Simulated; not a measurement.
# Yb2Tl2, PBE: a self-consistent calculation at fixed positions

Program: an electronic-structure code (development build), plane waves with its own PAW datasets. The cell is strained, with displaced atoms. It was generated, and needn't be a real material.

## Input

Lengths are in Å, energies in eV and positions fractional. Keys for the starting density, mixing and convergence are left out.

```yaml
crystal:
  lattice:
    - [7.744195, -0.048653, -0.059602]
    - [-0.024327, 3.971561, -0.017825]
    - [-0.029801, -0.017825, 3.960047]
  atoms:
    - { symbol: Yb, position: [0.213926, 0.450941, 0.432224] }
    - { symbol: Yb, position: [0.775399, 0.366104, 0.488699] }
    - { symbol: Tl, position: [0.965524, 0.982742, 0.044525] }
    - { symbol: Tl, position: [0.474014, 0.905364, 0.940905] }
kpoints:
  mp_grid: { grid: [3, 5, 5], shift: [0.5, 0.5, 0.5] }
magnetization:
  spin_polarized: false
scf:
  occupations: { method: fermi_dirac }
  lower_state_search: "off"
hamiltonian:
  pseudopotentials: { kind: paw }
  xc: pbe
basis:
  ecutwfc: 420
```

## Result

- Free energy: -50479.2811 eV per cell, -12619.8203 eV per atom (its zero depends on the PAW datasets)
- Energy extrapolated to zero smearing: -50479.1851 eV per cell
- Valence electrons: 74
- k-points at the start of the run: 38
- Spin: not polarised

Electrons near each atom are the smooth valence density's integral over a sphere (radii in Å: Yb 1.40, Tl 1.40). The spheres may overlap, only waves up to 11 Å⁻¹ are summed, and the values aren't ionic charges.

| Atom | Electrons |
|---|---|
| Yb 1 | 21.98 |
| Yb 2 | 22.03 |
| Tl 3 | 11.45 |
| Tl 4 | 11.27 |

Long-wave Fourier components of the smooth valence density, as its integral over the cell times exp(-iG·r), in electrons:

| h k l | d, Å | Re | Im |
|---|---|---|---|
| 1 0 0 | 7.743 | 8.44 | 0.91 |
| 0 1 0 | 3.971 | -14.3 | -13.8 |
| 0 0 1 | 3.960 | -19.1 | -8.36 |
| 2 0 0 | 3.872 | -18.2 | 4.19 |
| 1 -1 0 | 3.552 | -13.0 | 12.5 |
| 1 0 -1 | 3.547 | -1.37 | 5.71 |
| 1 1 0 | 3.516 | 3.97 | -1.50 |
| 1 0 1 | 3.504 | -11.3 | -8.23 |
| 0 1 -1 | 2.817 | 39.2 | 13.0 |
| 0 1 1 | 2.791 | 31.1 | 27.1 |
| 2 -1 0 | 2.790 | 33.9 | -11.8 |
| 2 0 -1 | 2.790 | 41.3 | -1.68 |
| 2 1 0 | 2.755 | 33.9 | 26.7 |
| 2 0 1 | 2.747 | 35.8 | 13.1 |

This state isn't known to be the ground state.
